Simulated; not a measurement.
# Mg2F4, r2SCAN: a self-consistent calculation at fixed positions

Program: an electronic-structure code (development build), plane waves with its own PAW datasets. The cell is strained, with displaced atoms. It was generated, and needn't be a real material.

## Input

Lengths are in Å, energies in eV and positions fractional. Keys for the starting density, mixing and convergence are left out.

```yaml
crystal:
  lattice:
    - [4.725241, -0.080135, -0.033269]
    - [-0.080135, 4.687876, 0.004445]
    - [-0.021954, 0.002933, 3.133804]
  atoms:
    - { symbol: Mg, position: [0.993555, 0.990717, 0.995775] }
    - { symbol: Mg, position: [0.503753, 0.50042, 0.496517] }
    - { symbol: F, position: [0.308768, 0.290297, 0.033652] }
    - { symbol: F, position: [0.212371, 0.797607, 0.502445] }
    - { symbol: F, position: [0.680219, 0.72696, 0.974672] }
    - { symbol: F, position: [0.823128, 0.175932, 0.548465] }
kpoints:
  mp_grid: { grid: [4, 4, 6], shift: [0.5, 0.0, 0.0] }
magnetization:
  spin_polarized: false
scf:
  occupations: { method: fermi_dirac }
  lower_state_search: "off"
hamiltonian:
  pseudopotentials: { kind: paw }
  xc: r2scan
basis:
  ecutwfc: 500
```

## Result

- Free energy: -7102.7815 eV per cell, -1183.7969 eV per atom (its zero depends on the PAW datasets)
- Energy extrapolated to zero smearing: -7102.7815 eV per cell
- Valence electrons: 48
- k-points at the start of the run: 48
- Spin: not polarised

Electrons near each atom are the smooth valence density's integral over a sphere (radii in Å: Mg 1.40, F 0.96). The spheres may overlap, only waves up to 11 Å⁻¹ are summed, and the values aren't ionic charges.

| Atom | Electrons |
|---|---|
| Mg 1 | 9.93 |
| Mg 2 | 9.49 |
| F 3 | 6.79 |
| F 4 | 6.78 |
| F 5 | 6.81 |
| F 6 | 6.80 |

Long-wave Fourier components of the smooth valence density, as its integral over the cell times exp(-iG·r), in electrons:

| h k l | d, Å | Re | Im |
|---|---|---|---|
| 1 0 0 | 4.723 | -0.69 | -0.18 |
| 0 1 0 | 4.686 | 2.28 | 1.04 |
| 1 -1 0 | 3.385 | 17.6 | 2.47 |
| 1 1 0 | 3.271 | 16.6 | 0.41 |
| 0 0 1 | 3.134 | 0.07 | 1.55 |
| 1 0 -1 | 2.628 | 9.08 | -0.45 |
| 0 1 1 | 2.607 | 7.06 | 1.20 |
| 0 1 -1 | 2.603 | 8.17 | -1.20 |
| 1 0 1 | 2.594 | 2.93 | 1.72 |
| 2 0 0 | 2.361 | -0.86 | 1.40 |
| 0 2 0 | 2.343 | -2.62 | 0.49 |
| 1 -1 -1 | 2.312 | 17.0 | 0.77 |
| 1 -1 1 | 2.287 | 14.1 | -1.49 |
| 1 1 -1 | 2.273 | -17.3 | -0.50 |

This state isn't known to be the ground state.
